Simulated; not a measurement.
# Ag4Ho2, PBE: a self-consistent calculation at fixed positions

Program: an electronic-structure code (development build), plane waves with its own PAW datasets. The cell matches entry 1509819 of the Crystallography Open Database, at 0.976 times its volume per atom.

## Input

Lengths are in Å, energies in eV and positions fractional. Keys for the starting density, mixing and convergence are left out.

```yaml
crystal:
  lattice:
    - [0.0, 0.0, 9.08190517]
    - [-3.63930866, 3.63930866, 0.0]
    - [1.81965433, 1.81965433, -4.54095258]
  atoms:
    - { symbol: Ag, position: [0.326, 0.0, 0.0] }
    - { symbol: Ag, position: [0.826, 0.5, 0.0] }
    - { symbol: Ag, position: [0.174, 0.5, 0.0] }
    - { symbol: Ag, position: [0.674, 0.0, 0.0] }
    - { symbol: Ho, position: [0.0, 0.0, 0.0] }
    - { symbol: Ho, position: [0.5, 0.5, 0.0] }
kpoints:
  mp_grid: { grid: [4, 4, 7], shift: [0.0, 0.0, 0.5] }
magnetization:
  spin_polarized: true
scf:
  occupations: { method: gaussian, width: 0.0327 }
hamiltonian:
  pseudopotentials: { kind: paw }
  xc: pbe
basis:
  ecutwfc: 420
```

## Result

- Free energy: -53002.3320 eV per cell, -8833.7220 eV per atom (its zero depends on the PAW datasets)
- Energy extrapolated to zero smearing: -53002.3261 eV per cell
- Valence electrons: 118
- k-points at the start of the run: 58 (the crystal's symmetry wasn't imposed)
- Spin: collinear
- Total spin moment of the cell: about 0.0 μB

Electrons near each atom are the smooth valence density's integral over a sphere (radii in Å: Ag 1.40, Ho 1.40). The spheres may overlap, only waves up to 11 Å⁻¹ are summed, and the values aren't ionic charges. The spin moments are the program's own, from other spheres that don't overlap.

| Atom | Electrons | Spin moment, μB |
|---|---|---|
| Ag 1 | 18.17 | 0.00 |
| Ag 2 | 18.17 | 0.00 |
| Ag 3 | 18.17 | 0.00 |
| Ag 4 | 18.17 | 0.00 |
| Ho 5 | 18.94 | -3.62 |
| Ho 6 | 18.94 | 3.62 |

Long-wave Fourier components of the smooth valence density, as its integral over the cell times exp(-iG·r), in electrons:

| h k l | d, Å | Re | Im |
|---|---|---|---|
| 2 0 -1 | 4.541 | -2.69 | 0.00 |
| 1 1 0 | 3.378 | 3.93 | 0.00 |
| 1 -1 0 | 3.378 | 3.93 | 0.00 |
| 1 -1 -1 | 3.378 | 3.92 | 0.00 |
| 1 1 -1 | 3.378 | 3.92 | 0.00 |
| 0 0 1 | 2.573 | 68.5 | 0.00 |
| 0 2 0 | 2.573 | 68.5 | 0.00 |
| 3 -1 -1 | 2.327 | 61.6 | 0.00 |
| 3 1 -1 | 2.327 | 61.6 | 0.00 |
| 3 -1 -2 | 2.327 | 61.6 | 0.00 |
| 3 1 -2 | 2.327 | 61.6 | 0.00 |
| 4 0 -2 | 2.271 | 8.42 | 0.00 |
| 2 0 0 | 2.239 | -0.79 | 0.00 |
| 2 -2 -1 | 2.239 | -0.78 | 0.00 |

This state isn't known to be the ground state. An open f shell has many self-consistent states, and a run often ends in a higher one.
